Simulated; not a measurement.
# Eu4Ga4Sn4, PBE: a self-consistent calculation at fixed positions

Program: an electronic-structure code (development build), plane waves with its own PAW datasets. The cell matches entry 4339610 of the Crystallography Open Database, at 1.038 times its volume per atom.

## Input

Lengths are in Å, energies in eV and positions fractional. Keys for the starting density, mixing and convergence are left out.

```yaml
crystal:
  lattice:
    - [4.580488, 0.0, 0.0]
    - [-2.290244, 3.96682, 0.0]
    - [0.0, 0.0, 18.291376]
  atoms:
    - { symbol: Eu, position: [0.0, 0.0, 0.0] }
    - { symbol: Eu, position: [0.0, 0.0, 0.5] }
    - { symbol: Eu, position: [0.0, 0.0, 0.25] }
    - { symbol: Eu, position: [0.0, 0.0, 0.75] }
    - { symbol: Ga, position: [0.6667, 0.3333, 0.16205] }
    - { symbol: Ga, position: [0.3334, 0.6667, 0.66205] }
    - { symbol: Ga, position: [0.6667, 0.3333, 0.33795] }
    - { symbol: Ga, position: [0.3333, 0.6666, 0.83795] }
    - { symbol: Sn, position: [0.3333, 0.6667, 0.11684] }
    - { symbol: Sn, position: [0.6666, 0.3333, 0.61684] }
    - { symbol: Sn, position: [0.3333, 0.6667, 0.38316] }
    - { symbol: Sn, position: [0.6667, 0.3334, 0.88316] }
kpoints:
  mp_grid: { grid: [5, 5, 1], shift: [0.0, 0.0, 0.0] }
magnetization:
  spin_polarized: false
scf:
  occupations: { method: fermi_dirac }
  lower_state_search: "off"
hamiltonian:
  pseudopotentials: { kind: paw }
  xc: pbe
basis:
  ecutwfc: 420
```

## Result

- Free energy: -74275.0422 eV per cell, -6189.5868 eV per atom (its zero depends on the PAW datasets)
- Energy extrapolated to zero smearing: -74273.2490 eV per cell
- Valence electrons: 176
- k-points at the start of the run: 9
- Spin: not polarised

Electrons near each atom are the smooth valence density's integral over a sphere (radii in Å: Eu 1.40, Ga 1.40, Sn 1.40). The spheres may overlap, only waves up to 11 Å⁻¹ are summed, and the values aren't ionic charges.

| Atom | Electrons |
|---|---|
| Eu 1 | 14.67 |
| Eu 2 | 14.67 |
| Eu 3 | 14.79 |
| Eu 4 | 14.79 |
| Ga 5 | 11.99 |
| Ga 6 | 11.99 |
| Ga 7 | 11.99 |
| Ga 8 | 11.99 |
| Sn 9 | 12.31 |
| Sn 10 | 12.31 |
| Sn 11 | 12.31 |
| Sn 12 | 12.31 |

Long-wave Fourier components of the smooth valence density, as its integral over the cell times exp(-iG·r), in electrons:

| h k l | d, Å | Re | Im |
|---|---|---|---|
| 0 0 2 | 9.146 | -17.0 | 0.00 |
| 0 0 4 | 4.573 | -16.9 | 0.00 |
| 0 1 0 | 3.967 | 6.42 | 0.00 |
| 1 0 0 | 3.967 | 6.42 | 0.00 |
| 1 -1 0 | 3.967 | 6.41 | 0.00 |
| 1 0 1 | 3.877 | 7.36 | -0.01 |
| 1 0 -1 | 3.877 | -7.35 | 0.01 |
| 0 1 1 | 3.877 | -7.36 | -0.01 |
| 0 1 -1 | 3.877 | 7.35 | 0.01 |
| 1 -1 1 | 3.877 | -7.35 | 0.02 |
| 1 -1 -1 | 3.877 | 7.35 | -0.02 |
| 0 1 2 | 3.639 | 6.97 | -0.01 |
| 0 1 -2 | 3.639 | 6.97 | 0.01 |
| 1 0 2 | 3.639 | 6.97 | 0.01 |

This state isn't known to be the ground state.
